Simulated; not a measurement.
# Tl3Ho, PBE: a self-consistent calculation at fixed positions

Program: an electronic-structure code (development build), plane waves with its own PAW datasets. The cell is a known structure type with other elements put in, then strained and with its atoms displaced. It was generated, and needn't be a real material.

## Input

Lengths are in Å, energies in eV and positions fractional. Keys for the starting density, mixing and convergence are left out.

```yaml
crystal:
  lattice:
    - [4.622287, 0.002295, 0.010029]
    - [0.002295, 4.670742, -0.002354]
    - [0.010029, -0.002354, 4.608122]
  atoms:
    - { symbol: Tl, position: [0.983329, 0.450996, 0.483688] }
    - { symbol: Tl, position: [0.514245, 0.087195, 0.569851] }
    - { symbol: Tl, position: [0.553117, 0.543384, 0.964649] }
    - { symbol: Ho, position: [0.042664, 0.920211, 0.953116] }
kpoints:
  mp_grid: { grid: [4, 4, 4], shift: [0.0, 0.5, 0.0] }
magnetization:
  spin_polarized: false
scf:
  occupations: { method: fermi_dirac }
  lower_state_search: "off"
hamiltonian:
  pseudopotentials: { kind: paw }
  xc: pbe
basis:
  ecutwfc: 420
```

## Result

- Free energy: -45648.8965 eV per cell, -11412.2241 eV per atom (its zero depends on the PAW datasets)
- Energy extrapolated to zero smearing: -45648.5514 eV per cell
- Valence electrons: 60
- k-points at the start of the run: 32
- Spin: not polarised

Electrons near each atom are the smooth valence density's integral over a sphere (radii in Å: Tl 1.40, Ho 1.40). The spheres may overlap, only waves up to 11 Å⁻¹ are summed, and the values aren't ionic charges.

| Atom | Electrons |
|---|---|
| Tl 1 | 11.45 |
| Tl 2 | 11.48 |
| Tl 3 | 11.47 |
| Ho 4 | 19.05 |

Long-wave Fourier components of the smooth valence density, as its integral over the cell times exp(-iG·r), in electrons:

| h k l | d, Å | Re | Im |
|---|---|---|---|
| 0 1 0 | 4.671 | 4.55 | 2.84 |
| 1 0 0 | 4.622 | 7.20 | 0.54 |
| 0 0 1 | 4.608 | 7.25 | 10.2 |
| 1 1 0 | 3.287 | 7.13 | 0.49 |
| 1 -1 0 | 3.284 | 3.63 | -12.3 |
| 0 1 -1 | 3.282 | 7.26 | 8.87 |
| 0 1 1 | 3.279 | 5.21 | 20.0 |
| 1 0 1 | 3.271 | 5.96 | -4.08 |
| 1 0 -1 | 3.256 | 5.20 | -1.14 |
| 1 -1 1 | 2.679 | 29.1 | -5.22 |
| 1 1 1 | 2.679 | 24.5 | 1.71 |
| 1 1 -1 | 2.673 | 28.1 | -4.53 |
| 1 -1 -1 | 2.670 | 21.2 | -9.68 |
| 0 2 0 | 2.335 | 16.5 | 5.23 |

This state isn't known to be the ground state.
